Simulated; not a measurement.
# La8Fe8As8Ir8, r2SCAN: a self-consistent calculation at fixed positions

Program: an electronic-structure code (development build), plane waves with its own PAW datasets. The cell is disordered. It was generated, and needn't be a real material.

## Input

Lengths are in Å, energies in eV and positions fractional. Keys for the starting density, mixing and convergence are left out.

```yaml
crystal:
  lattice:
    - [8.847591, -0.020496, -0.872882]
    - [-0.270211, 8.796112, -1.368928]
    - [1.754428, 0.709064, 8.699173]
  atoms:
    - { symbol: La, position: [0.967406, 0.08254, 0.566579] }
    - { symbol: La, position: [0.87413, 0.65651, 0.166513] }
    - { symbol: La, position: [0.347191, 0.204935, 0.660148] }
    - { symbol: La, position: [0.324148, 0.860421, 0.793537] }
    - { symbol: La, position: [0.423607, 0.203353, 0.281331] }
    - { symbol: La, position: [0.229439, 0.550512, 0.576913] }
    - { symbol: La, position: [0.188988, 0.426118, 0.107503] }
    - { symbol: La, position: [0.100052, 0.011277, 0.193785] }
    - { symbol: Fe, position: [0.072487, 0.356888, 0.804953] }
    - { symbol: Fe, position: [0.743038, 0.073672, 0.838446] }
    - { symbol: Fe, position: [0.090954, 0.635678, 0.891414] }
    - { symbol: Fe, position: [0.553182, 0.789944, 0.242454] }
    - { symbol: Fe, position: [0.764164, 0.969185, 0.14619] }
    - { symbol: Fe, position: [0.430873, 0.541366, 0.294355] }
    - { symbol: Fe, position: [0.90086, 0.273432, 0.19641] }
    - { symbol: Fe, position: [0.594059, 0.675864, 0.697498] }
    - { symbol: As, position: [0.409822, 0.932351, 0.088702] }
    - { symbol: As, position: [0.166416, 0.715498, 0.28617] }
    - { symbol: As, position: [0.502522, 0.666325, 0.968407] }
    - { symbol: As, position: [0.788784, 0.62709, 0.486335] }
    - { symbol: As, position: [0.479557, 0.125001, 0.925045] }
    - { symbol: As, position: [0.801491, 0.501676, 0.720782] }
    - { symbol: As, position: [0.671374, 0.414605, 0.251219] }
    - { symbol: As, position: [0.725346, 0.145042, 0.37692] }
    - { symbol: Ir, position: [0.264203, 0.915321, 0.470421] }
    - { symbol: Ir, position: [0.582061, 0.424211, 0.529641] }
    - { symbol: Ir, position: [0.810036, 0.345244, 0.945066] }
    - { symbol: Ir, position: [0.561325, 0.945458, 0.500574] }
    - { symbol: Ir, position: [0.005242, 0.974266, 0.876703] }
    - { symbol: Ir, position: [0.951086, 0.743641, 0.681464] }
    - { symbol: Ir, position: [0.524251, 0.39418, 0.019136] }
    - { symbol: Ir, position: [0.953387, 0.398051, 0.459515] }
kpoints:
  mp_grid: { grid: [2, 2, 2], shift: [0.5, 0.0, 0.0] }
magnetization:
  spin_polarized: false
scf:
  occupations: { method: gaussian, width: 0.0293 }
  lower_state_search: "off"
hamiltonian:
  pseudopotentials: { kind: paw }
  xc: r2scan
basis:
  ecutwfc: 500
```

## Result

- Free energy: -220494.5479 eV per cell, -6890.4546 eV per atom (its zero depends on the PAW datasets)
- Energy extrapolated to zero smearing: -220494.5358 eV per cell
- Valence electrons: 472
- k-points at the start of the run: 4
- Spin: not polarised

Electrons near each atom are the smooth valence density's integral over a sphere (radii in Å: La 1.40, Fe 1.40, As 1.40, Ir 1.40). The spheres may overlap, only waves up to 11 Å⁻¹ are summed, and the values aren't ionic charges.

| Atom | Electrons |
|---|---|
| La 1 | 8.26 |
| La 2 | 8.31 |
| La 3 | 8.32 |
| La 4 | 8.38 |
| La 5 | 8.38 |
| La 6 | 8.28 |
| La 7 | 8.31 |
| La 8 | 8.35 |
| Fe 9 | 15.46 |
| Fe 10 | 15.37 |
| Fe 11 | 15.47 |
| Fe 12 | 15.53 |
| Fe 13 | 15.32 |
| Fe 14 | 15.58 |
| Fe 15 | 15.74 |
| Fe 16 | 15.59 |
| As 17 | 14.41 |
| As 18 | 14.18 |
| As 19 | 14.09 |
| As 20 | 14.41 |
| As 21 | 14.39 |
| As 22 | 14.25 |
| As 23 | 14.44 |
| As 24 | 14.24 |
| Ir 25 | 15.93 |
| Ir 26 | 15.96 |
| Ir 27 | 15.91 |
| Ir 28 | 15.77 |
| Ir 29 | 15.81 |
| Ir 30 | 15.91 |
| Ir 31 | 16.06 |
| Ir 32 | 15.89 |

Long-wave Fourier components of the smooth valence density, as its integral over the cell times exp(-iG·r), in electrons:

| h k l | d, Å | Re | Im |
|---|---|---|---|
| 0 1 0 | 8.879 | -23.9 | 9.18 |
| 1 0 0 | 8.846 | -18.6 | 51.8 |
| 0 0 1 | 8.832 | 6.32 | -10.4 |
| 1 0 1 | 6.584 | 0.05 | 31.0 |
| 0 1 -1 | 6.515 | 21.5 | -11.8 |
| 1 -1 0 | 6.297 | -42.9 | -6.28 |
| 1 1 0 | 6.236 | 23.1 | -29.4 |
| 0 1 1 | 6.036 | 5.69 | -21.5 |
| 1 0 -1 | 5.962 | -3.26 | -41.2 |
| 1 -1 1 | 5.459 | 15.8 | 31.1 |
| 1 1 1 | 5.134 | 10.4 | -10.1 |
| 1 1 -1 | 5.056 | 19.5 | 49.2 |
| 1 -1 -1 | 4.850 | -24.0 | 7.61 |
| 0 2 0 | 4.439 | 30.5 | 14.1 |

This state isn't known to be the ground state.
